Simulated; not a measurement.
# I2Fe2Cl2, a composed functional: a self-consistent calculation at fixed positions

Program: an electronic-structure code (development build), plane waves with its own PAW datasets. The cell is a known structure type with other elements put in, at an estimated volume. It was generated, and needn't be a real material.

## Input

Lengths are in Å, energies in eV and positions fractional. Keys for the starting density, mixing and convergence are left out.

```yaml
crystal:
  lattice:
    - [4.044126, 0.0, 0.0]
    - [0.0, 3.606654, 0.0]
    - [0.0, 0.0, 8.63859]
  atoms:
    - { symbol: I, position: [0.0, 0.5, 0.113] }
    - { symbol: I, position: [0.5, 0.0, 0.887] }
    - { symbol: Fe, position: [0.0, 0.0, 0.98] }
    - { symbol: Fe, position: [0.5, 0.5, 0.02] }
    - { symbol: Cl, position: [0.0, 0.0, 0.336] }
    - { symbol: Cl, position: [0.5, 0.5, 0.664] }
kpoints:
  mp_grid: { grid: [5, 5, 2], shift: [0.0, 0.0, 0.0] }
magnetization:
  spin_polarized: false
scf:
  occupations: { method: fermi_dirac }
  lower_state_search: "off"
hamiltonian:
  pseudopotentials: { kind: paw }
  xc: { exchange: slater, correlation: lda }
basis:
  ecutwfc: 420
```

## Result

- Free energy: -25632.3260 eV per cell, -4272.0543 eV per atom (its zero depends on the PAW datasets)
- Energy extrapolated to zero smearing: -25632.2447 eV per cell
- Valence electrons: 80
- k-points at the start of the run: 18
- Spin: not polarised

Electrons near each atom are the smooth valence density's integral over a sphere (radii in Å: I 1.40, Fe 1.40, Cl 1.28). The spheres may overlap, only waves up to 11 Å⁻¹ are summed, and the values aren't ionic charges.

| Atom | Electrons |
|---|---|
| I 1 | 16.10 |
| I 2 | 16.10 |
| Fe 3 | 17.58 |
| Fe 4 | 17.58 |
| Cl 5 | 6.17 |
| Cl 6 | 6.17 |

Long-wave Fourier components of the smooth valence density, as its integral over the cell times exp(-iG·r), in electrons:

| h k l | d, Å | Re | Im |
|---|---|---|---|
| 0 0 1 | 8.639 | 47.4 | 0.00 |
| 0 0 2 | 4.319 | 25.4 | 0.00 |
| 1 0 1 | 3.663 | 0.00 | -19.4 |
| 1 0 -1 | 3.663 | 0.00 | 19.4 |
| 0 1 1 | 3.328 | 0.00 | 10.3 |
| 0 1 -1 | 3.328 | 0.00 | -10.3 |
| 1 0 2 | 2.952 | 0.00 | -8.02 |
| 1 0 -2 | 2.952 | 0.00 | 8.02 |
| 0 0 3 | 2.880 | 17.5 | 0.00 |
| 0 1 2 | 2.768 | 0.00 | 29.4 |
| 0 1 -2 | 2.768 | 0.00 | -29.4 |
| 1 1 0 | 2.692 | 9.39 | 0.00 |
| 1 -1 0 | 2.692 | 9.39 | 0.00 |
| 1 1 1 | 2.570 | 4.95 | 0.00 |

This state isn't known to be the ground state.
